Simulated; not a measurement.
# O4Cu2Ag2, r2SCAN: a self-consistent calculation at fixed positions

Program: an electronic-structure code (development build), plane waves with its own PAW datasets. The cell is a known structure type with other elements put in, at an estimated volume. It was generated, and needn't be a real material.

## Input

Lengths are in Å, energies in eV and positions fractional. Keys for the starting density, mixing and convergence are left out.

```yaml
crystal:
  lattice:
    - [0.0, 3.46552336, 3.46552336]
    - [3.46552336, 0.0, 3.46552336]
    - [3.46552336, 3.46552336, 0.0]
  atoms:
    - { symbol: O, position: [0.125, 0.125, 0.125] }
    - { symbol: O, position: [0.625, 0.125, 0.125] }
    - { symbol: O, position: [0.125, 0.125, 0.625] }
    - { symbol: O, position: [0.125, 0.625, 0.125] }
    - { symbol: Cu, position: [0.0, 0.0, 0.0] }
    - { symbol: Cu, position: [0.25, 0.25, 0.25] }
    - { symbol: Ag, position: [0.5, 0.5, 0.5] }
    - { symbol: Ag, position: [0.75, 0.75, 0.75] }
kpoints:
  mp_grid: { grid: [5, 5, 5], shift: [0.0, 0.0, 0.0] }
magnetization:
  spin_polarized: false
scf:
  occupations: { method: fermi_dirac }
  lower_state_search: "off"
hamiltonian:
  pseudopotentials: { kind: paw }
  xc: r2scan
basis:
  ecutwfc: 500
```

## Result

- Free energy: -30720.6936 eV per cell, -3840.0867 eV per atom (its zero depends on the PAW datasets)
- Energy extrapolated to zero smearing: -30720.6896 eV per cell
- Valence electrons: 100
- k-points at the start of the run: 10
- Spin: not polarised

Electrons near each atom are the smooth valence density's integral over a sphere (radii in Å: O 0.95, Cu 1.40, Ag 1.40). The spheres may overlap, only waves up to 11 Å⁻¹ are summed, and the values aren't ionic charges.

| Atom | Electrons |
|---|---|
| O 1 | 6.36 |
| O 2 | 6.36 |
| O 3 | 6.36 |
| O 4 | 6.36 |
| Cu 5 | 24.94 |
| Cu 6 | 24.94 |
| Ag 7 | 17.87 |
| Ag 8 | 17.87 |

Long-wave Fourier components of the smooth valence density, as its integral over the cell times exp(-iG·r), in electrons:

| h k l | d, Å | Re | Im |
|---|---|---|---|
| 0 0 1 | 4.002 | 8.26 | -8.26 |
| 0 1 0 | 4.002 | 8.26 | -8.26 |
| 1 0 0 | 4.002 | 8.26 | -8.26 |
| 1 1 1 | 4.002 | 8.26 | 8.26 |
| 0 1 -1 | 2.450 | 47.2 | 0.00 |
| 1 0 -1 | 2.450 | 47.2 | 0.00 |
| 1 1 2 | 2.450 | 47.2 | 0.00 |
| 1 2 1 | 2.450 | 47.2 | 0.00 |
| 1 -1 0 | 2.450 | 47.2 | 0.00 |
| 2 1 1 | 2.450 | 47.2 | 0.00 |
| 0 1 2 | 2.090 | -1.95 | -1.95 |
| 0 2 1 | 2.090 | -1.95 | -1.95 |
| 1 0 2 | 2.090 | -1.95 | -1.95 |
| 1 1 -1 | 2.090 | -1.95 | 1.95 |

This state isn't known to be the ground state.
